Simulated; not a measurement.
# Na4Hf2Pb6, r2SCAN: a self-consistent calculation at fixed positions

Program: an electronic-structure code (development build), plane waves with its own PAW datasets. The cell is a known structure type with other elements put in, then strained and with its atoms displaced. It was generated, and needn't be a real material.

## Input

Lengths are in Å, energies in eV and positions fractional. Keys for the starting density, mixing and convergence are left out.

```yaml
crystal:
  lattice:
    - [7.083767, 0.001629, -0.004255]
    - [3.540471, -6.118706, -0.014231]
    - [2.397746, -0.013296, -7.002792]
  atoms:
    - { symbol: Na, position: [0.002695, 0.982822, 0.00639] }
    - { symbol: Na, position: [0.147323, 0.704574, 0.493872] }
    - { symbol: Na, position: [0.855689, 0.302019, 0.477879] }
    - { symbol: Hf, position: [0.648936, 0.67168, 0.012655] }
    - { symbol: Hf, position: [0.353173, 0.326103, 0.994194] }
    - { symbol: Na, position: [0.510389, 0.982179, 0.521191] }
    - { symbol: Pb, position: [0.915114, 0.652798, 0.231371] }
    - { symbol: Pb, position: [0.417204, 0.645979, 0.767426] }
    - { symbol: Pb, position: [0.080687, 0.343505, 0.785746] }
    - { symbol: Pb, position: [0.560614, 0.351171, 0.232748] }
    - { symbol: Pb, position: [0.294653, 0.99324, 0.241895] }
    - { symbol: Pb, position: [0.707751, 0.989609, 0.784504] }
kpoints:
  mp_grid: { grid: [3, 3, 3], shift: [0.0, 0.5, 0.0] }
magnetization:
  spin_polarized: false
scf:
  occupations: { method: fermi_dirac }
  lower_state_search: "off"
hamiltonian:
  pseudopotentials: { kind: paw }
  xc: r2scan
basis:
  ecutwfc: 500
```

## Result

- Free energy: -108941.9893 eV per cell, -9078.4991 eV per atom (its zero depends on the PAW datasets)
- Energy extrapolated to zero smearing: -108941.8814 eV per cell
- Valence electrons: 172
- k-points at the start of the run: 14
- Spin: not polarised

Electrons near each atom are the smooth valence density's integral over a sphere (radii in Å: Na 1.40, Hf 1.40, Pb 1.40). The spheres may overlap, only waves up to 11 Å⁻¹ are summed, and the values aren't ionic charges.

| Atom | Electrons |
|---|---|
| Na 1 | 8.41 |
| Na 2 | 8.37 |
| Na 3 | 8.35 |
| Hf 4 | 24.18 |
| Hf 5 | 24.21 |
| Na 6 | 8.42 |
| Pb 7 | 12.19 |
| Pb 8 | 12.23 |
| Pb 9 | 12.16 |
| Pb 10 | 12.25 |
| Pb 11 | 12.28 |
| Pb 12 | 12.32 |

Long-wave Fourier components of the smooth valence density, as its integral over the cell times exp(-iG·r), in electrons:

| h k l | d, Å | Re | Im |
|---|---|---|---|
| 0 0 1 | 7.001 | 41.2 | -2.22 |
| 0 1 0 | 6.120 | -14.3 | 2.73 |
| 1 0 0 | 5.881 | -24.8 | -0.66 |
| 1 1 0 | 5.873 | -17.4 | 0.89 |
| 1 1 1 | 5.310 | -19.2 | 1.23 |
| 1 0 1 | 5.303 | -18.4 | -0.09 |
| 0 1 1 | 4.617 | -14.5 | 0.36 |
| 0 1 -1 | 4.598 | -17.5 | -2.65 |
| 1 0 -1 | 3.982 | -20.1 | 1.41 |
| 1 1 -1 | 3.974 | -9.16 | 3.73 |
| 0 0 2 | 3.501 | 15.5 | 2.98 |
| 2 1 1 | 3.496 | 24.5 | -1.03 |
| 1 -1 0 | 3.487 | 21.9 | 0.16 |
| 1 2 0 | 3.482 | 19.1 | 0.53 |

This state isn't known to be the ground state.
